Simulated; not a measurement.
# Pb2F4Al4P4, PBE: a self-consistent calculation at fixed positions

Program: an electronic-structure code (development build), plane waves with its own PAW datasets. The cell is a stack of two films. It was generated, and needn't be a real material.

## Input

Lengths are in Å, energies in eV and positions fractional. Keys for the starting density, mixing and convergence are left out.

```yaml
crystal:
  lattice:
    - [4.17172, -0.040671, 0.016128]
    - [2.121082, -3.517387, -0.035191]
    - [0.079694, 0.246805, 19.448082]
  atoms:
    - { symbol: Pb, position: [0.590325, 0.909386, 0.091448] }
    - { symbol: Pb, position: [0.907259, 0.27136, 0.279109] }
    - { symbol: F, position: [0.901949, 0.261769, 0.138967] }
    - { symbol: F, position: [0.254568, 0.577449, 0.332566] }
    - { symbol: F, position: [0.272557, 0.585778, 0.050895] }
    - { symbol: F, position: [0.562184, 0.936459, 0.231439] }
    - { symbol: Al, position: [0.495576, 0.59616, 0.452814] }
    - { symbol: Al, position: [0.827761, 0.934307, 0.597028] }
    - { symbol: Al, position: [0.167456, 0.260899, 0.741271] }
    - { symbol: Al, position: [0.495875, 0.577752, 0.883227] }
    - { symbol: P, position: [0.819469, 0.946603, 0.49099] }
    - { symbol: P, position: [0.149709, 0.235496, 0.632225] }
    - { symbol: P, position: [0.528561, 0.547722, 0.773836] }
    - { symbol: P, position: [0.803683, 0.932044, 0.922873] }
kpoints:
  mp_grid: { grid: [5, 5, 1], shift: [0.0, 0.5, 0.0] }
magnetization:
  spin_polarized: false
scf:
  occupations: { method: fermi_dirac }
  lower_state_search: "off"
hamiltonian:
  pseudopotentials: { kind: paw }
  xc: pbe
basis:
  ecutwfc: 420
```

## Result

- Free energy: -32222.1349 eV per cell, -2301.5811 eV per atom (its zero depends on the PAW datasets)
- Energy extrapolated to zero smearing: -32222.0367 eV per cell
- Valence electrons: 88
- k-points at the start of the run: 13
- Spin: not polarised

Electrons near each atom are the smooth valence density's integral over a sphere (radii in Å: Pb 1.40, F 0.96, Al 1.40, P 1.39). The spheres may overlap, only waves up to 11 Å⁻¹ are summed, and the values aren't ionic charges.

| Atom | Electrons |
|---|---|
| Pb 1 | 11.75 |
| Pb 2 | 11.73 |
| F 3 | 6.67 |
| F 4 | 6.65 |
| F 5 | 6.66 |
| F 6 | 6.66 |
| Al 7 | 1.90 |
| Al 8 | 2.45 |
| Al 9 | 2.39 |
| Al 10 | 2.33 |
| P 11 | 4.76 |
| P 12 | 4.77 |
| P 13 | 4.77 |
| P 14 | 4.38 |

Long-wave Fourier components of the smooth valence density, as its integral over the cell times exp(-iG·r), in electrons:

| h k l | d, Å | Re | Im |
|---|---|---|---|
| 0 0 1 | 19.443 | 11.3 | -25.4 |
| 0 0 2 | 9.722 | -9.53 | -11.4 |
| 0 0 3 | 6.481 | 3.11 | -1.83 |
| 0 0 4 | 4.861 | 0.15 | -17.9 |
| 0 0 5 | 3.889 | -20.0 | -7.98 |
| 1 1 0 | 3.614 | 0.01 | -1.38 |
| 1 1 -1 | 3.557 | 0.83 | -1.06 |
| 1 0 0 | 3.551 | -1.69 | 6.29 |
| 1 1 1 | 3.549 | -7.69 | 1.23 |
| 1 0 1 | 3.506 | -2.10 | 1.75 |
| 0 1 0 | 3.496 | 2.52 | -1.29 |
| 1 0 -1 | 3.481 | -12.9 | 5.11 |
| 0 1 -1 | 3.456 | 6.43 | 7.72 |
| 0 1 1 | 3.426 | -0.60 | 1.90 |

This state isn't known to be the ground state.
